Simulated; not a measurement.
# Co2SnSc, PBE: a self-consistent calculation at fixed positions

Program: an electronic-structure code (development build), plane waves with its own PAW datasets. The cell is a crystal's, with a point defect. It was generated, and needn't be a real material.

## Input

Lengths are in Å, energies in eV and positions fractional. Keys for the starting density, mixing and convergence are left out.

```yaml
crystal:
  lattice:
    - [-0.003495, 3.017848, 3.021797]
    - [3.024204, -0.004565, 3.022867]
    - [3.024857, 3.019572, -0.005219]
  atoms:
    - { symbol: Co, position: [0.226447, 0.268599, 0.257895] }
    - { symbol: Sn, position: [0.751018, 0.738921, 0.754306] }
    - { symbol: Sc, position: [0.496362, 0.499482, 0.514806] }
    - { symbol: Co, position: [0.029899, 0.002048, 0.997241] }
kpoints:
  mp_grid: { grid: [5, 5, 5], shift: [0.0, 0.0, 0.0] }
magnetization:
  spin_polarized: false
scf:
  occupations: { method: fermi_dirac, width: 0.129 }
  lower_state_search: "off"
hamiltonian:
  pseudopotentials: { kind: paw }
  xc: pbe
basis:
  ecutwfc: 420
```

## Result

- Free energy: -18411.7791 eV per cell, -4602.9448 eV per atom (its zero depends on the PAW datasets)
- Energy extrapolated to zero smearing: -18411.6003 eV per cell
- Valence electrons: 59
- k-points at the start of the run: 63
- Spin: not polarised

Electrons near each atom are the smooth valence density's integral over a sphere (radii in Å: Co 1.39, Sn 1.40, Sc 1.40). The spheres may overlap, only waves up to 11 Å⁻¹ are summed, and the values aren't ionic charges.

| Atom | Electrons |
|---|---|
| Co 1 | 16.82 |
| Sn 2 | 12.76 |
| Sc 3 | 10.18 |
| Co 4 | 16.91 |

Long-wave Fourier components of the smooth valence density, as the integral over the cell of the density times exp(-iG·r), in electrons:

| h k l | d, Å | Re | Im |
|---|---|---|---|
| 0 0 1 | 3.495 | 5.97 | -3.43 |
| 0 1 0 | 3.494 | 4.13 | -4.50 |
| 1 0 0 | 3.492 | 8.19 | -6.93 |
| 1 1 1 | 3.487 | 6.73 | 2.37 |
| 0 1 1 | 3.026 | -1.63 | 1.24 |
| 1 1 0 | 3.025 | -2.03 | -3.30 |
| 1 0 1 | 3.021 | -1.92 | -3.60 |
| 1 0 -1 | 2.141 | 29.9 | 0.55 |
| 0 1 -1 | 2.140 | 30.3 | -0.01 |
| 1 -1 0 | 2.139 | 29.8 | 0.54 |
| 1 2 1 | 2.138 | 30.0 | -3.02 |
| 1 1 2 | 2.137 | 30.1 | -3.01 |
| 2 1 1 | 2.135 | 29.5 | -2.38 |
| 1 1 -1 | 1.825 | 5.31 | -6.53 |

This state isn't known to be the ground state. Spin polarisation was switched off, and a magnetic state may lie much lower.
